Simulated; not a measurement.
# Ba2CaTePt6, PBE: a self-consistent calculation at fixed positions

Program: an electronic-structure code (development build), plane waves with its own PAW datasets. The cell is a known structure type with other elements put in, at an estimated volume. It was generated, and needn't be a real material.

## Input

Lengths are in Å, energies in eV and positions fractional. Keys for the starting density, mixing and convergence are left out.

```yaml
crystal:
  lattice:
    - [0.0, 4.578132, 4.578132]
    - [4.578132, 0.0, 4.578132]
    - [4.578132, 4.578132, 0.0]
  atoms:
    - { symbol: Ba, position: [0.25, 0.25, 0.25] }
    - { symbol: Ba, position: [0.75, 0.75, 0.75] }
    - { symbol: Ca, position: [0.0, 0.0, 0.0] }
    - { symbol: Te, position: [0.5, 0.5, 0.5] }
    - { symbol: Pt, position: [0.731, 0.269, 0.269] }
    - { symbol: Pt, position: [0.269, 0.731, 0.269] }
    - { symbol: Pt, position: [0.269, 0.731, 0.731] }
    - { symbol: Pt, position: [0.731, 0.269, 0.731] }
    - { symbol: Pt, position: [0.269, 0.269, 0.731] }
    - { symbol: Pt, position: [0.731, 0.731, 0.269] }
kpoints:
  mp_grid: { grid: [4, 4, 4], shift: [0.0, 0.0, 0.0] }
magnetization:
  spin_polarized: false
scf:
  occupations: { method: fermi_dirac }
  lower_state_search: "off"
hamiltonian:
  pseudopotentials: { kind: paw }
  xc: pbe
basis:
  ecutwfc: 420
```

## Result

- Free energy: -95819.3692 eV per cell, -9581.9369 eV per atom (its zero depends on the PAW datasets)
- Energy extrapolated to zero smearing: -95819.2849 eV per cell
- Valence electrons: 154
- k-points at the start of the run: 8
- Spin: not polarised

Electrons near each atom are the smooth valence density's integral over a sphere (radii in Å: Ba 1.40, Ca 1.40, Te 1.40, Pt 1.40). The spheres may overlap, only waves up to 11 Å⁻¹ are summed, and the values aren't ionic charges.

| Atom | Electrons |
|---|---|
| Ba 1 | 7.50 |
| Ba 2 | 7.50 |
| Ca 3 | 9.55 |
| Te 4 | 17.65 |
| Pt 5 | 17.54 |
| Pt 6 | 17.54 |
| Pt 7 | 17.54 |
| Pt 8 | 17.54 |
| Pt 9 | 17.54 |
| Pt 10 | 17.54 |

Long-wave Fourier components of the smooth valence density, as its integral over the cell times exp(-iG·r), in electrons:

| h k l | d, Å | Re | Im |
|---|---|---|---|
| 0 0 1 | 5.286 | -15.9 | 0.00 |
| 0 1 0 | 5.286 | -15.9 | 0.00 |
| 1 0 0 | 5.286 | -15.9 | 0.00 |
| 1 1 1 | 5.286 | -15.9 | 0.00 |
| 0 1 1 | 4.578 | 37.1 | 0.00 |
| 1 0 1 | 4.578 | 37.1 | 0.00 |
| 1 1 0 | 4.578 | 37.1 | 0.00 |
| 0 1 -1 | 3.237 | 1.74 | 0.00 |
| 1 0 -1 | 3.237 | 1.74 | 0.00 |
| 1 1 2 | 3.237 | 1.74 | 0.00 |
| 1 -1 0 | 3.237 | 1.74 | 0.00 |
| 1 2 1 | 3.237 | 1.74 | 0.00 |
| 2 1 1 | 3.237 | 1.74 | 0.00 |
| 1 1 -1 | 2.761 | -1.13 | 0.00 |

This state isn't known to be the ground state.
